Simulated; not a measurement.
# Ru2O4SbBi, r2SCAN +U with spin-orbit coupling: a self-consistent calculation at fixed positions

Program: an electronic-structure code (development build), plane waves with its own PAW datasets. The cell is a crystal's, with a point defect. It was generated, and needn't be a real material.

## Input

Lengths are in Å, energies in eV and positions fractional. Keys for the starting density, mixing and convergence are left out.

```yaml
crystal:
  lattice:
    - [5.576708, -0.029374, 0.059594]
    - [-2.813792, 5.07445, 0.032132]
    - [0.069274, -3.310397, 4.924331]
  atoms:
    - { symbol: Ru, position: [0.365314, 0.723662, 0.100306], spin: 2, spin_axis: [0.01167, -0.55787, 0.82985] }
    - { symbol: Ru, position: [0.63533, 0.25958, 0.876936], spin: 2, spin_axis: [0.01167, -0.55787, 0.82985] }
    - { symbol: O, position: [0.499777, 0.02097, 0.513524] }
    - { symbol: O, position: [0.529172, 0.035628, 0.022685] }
    - { symbol: O, position: [0.996211, 0.495096, 0.993695] }
    - { symbol: O, position: [0.496205, 0.505591, 0.993299] }
    - { symbol: Sb, position: [0.11552, 0.246532, 0.379116] }
    - { symbol: Bi, position: [0.880532, 0.750501, 0.629787] }
kpoints:
  mp_grid: { grid: [4, 4, 4], shift: [0.5, 0.0, 0.5] }
magnetization:
  noncollinear: true
  spin_orbit: true
scf:
  occupations: { method: fermi_dirac, width: 0.1135 }
hamiltonian:
  pseudopotentials: { kind: paw_fr }
  xc: r2scan
  hubbard:
    projectors: all-electron-ortho-atomic
    sites: [{ species: Ru, l: d, u_eff: 1.06 }]
total_charge: -2
basis:
  ecutwfc: 500
```

## Result

- Free energy: -32874.2794 eV per cell, -4109.2849 eV per atom (its zero depends on the PAW datasets)
- Energy extrapolated to zero smearing: -32874.1763 eV per cell
- Valence electrons: 88
- k-points at the start of the run: 64
- Spin: spinor wavefunctions
- Total spin moment of the cell: about (0.0, 0.0, 0.0) μB

Electrons near each atom are the smooth valence density's integral over a sphere (radii in Å: Ru 1.40, O 0.95, Sb 1.40, Bi 1.40). The spheres may overlap, only waves up to 11 Å⁻¹ are summed, and the values aren't ionic charges. The spin moments are the program's own, under a smooth weight round each atom that overlaps its neighbours', so an atom can show some of a neighbour's spin and they needn't add up to the total.

| Atom | Electrons | Spin moment (x, y, z), μB |
|---|---|---|
| Ru 1 | 17.01 | 0.00, -0.01, 0.02 |
| Ru 2 | 17.16 | 0.00, 0.00, 0.00 |
| O 3 | 5.77 | 0.00, 0.00, 0.00 |
| O 4 | 5.90 | 0.00, 0.00, 0.00 |
| O 5 | 6.10 | 0.00, 0.00, 0.00 |
| O 6 | 6.12 | 0.00, 0.00, 0.00 |
| Sb 7 | 13.12 | 0.00, 0.00, 0.00 |
| Bi 8 | 12.95 | 0.00, 0.00, 0.00 |

Eigenvalues of the Hubbard occupation matrices (spin and orbital together):

- Ru 1 4d: 0.52 0.52 0.54 0.55 0.60 0.61 0.81 0.81 0.84 0.84
- Ru 2 4d: 0.52 0.52 0.56 0.56 0.57 0.57 0.79 0.80 0.83 0.83

Long-wave Fourier components of the smooth valence density, as its integral over the cell times exp(-iG·r), in electrons:

| h k l | d, Å | Re | Im |
|---|---|---|---|
| 0 0 1 | 4.964 | 13.7 | 1.64 |
| 0 1 -1 | 4.753 | -12.9 | 1.63 |
| 1 0 0 | 4.664 | -10.3 | 0.79 |
| 1 -1 0 | 4.650 | -11.9 | 0.87 |
| 0 1 0 | 4.234 | -2.53 | -2.55 |
| 1 -1 1 | 4.109 | -0.03 | 0.44 |
| 1 0 -1 | 4.014 | -1.45 | 1.30 |
| 1 0 1 | 3.000 | -35.3 | -0.07 |
| 0 1 -2 | 2.963 | -35.1 | 1.79 |
| 1 -1 -1 | 2.956 | -35.0 | 2.27 |
| 1 -2 1 | 2.899 | 34.7 | -1.56 |
| 1 1 -1 | 2.872 | 34.4 | 1.13 |
| 2 -1 0 | 2.788 | 33.4 | -1.15 |
| 0 1 1 | 2.595 | -9.39 | 1.22 |

This state isn't known to be the ground state.
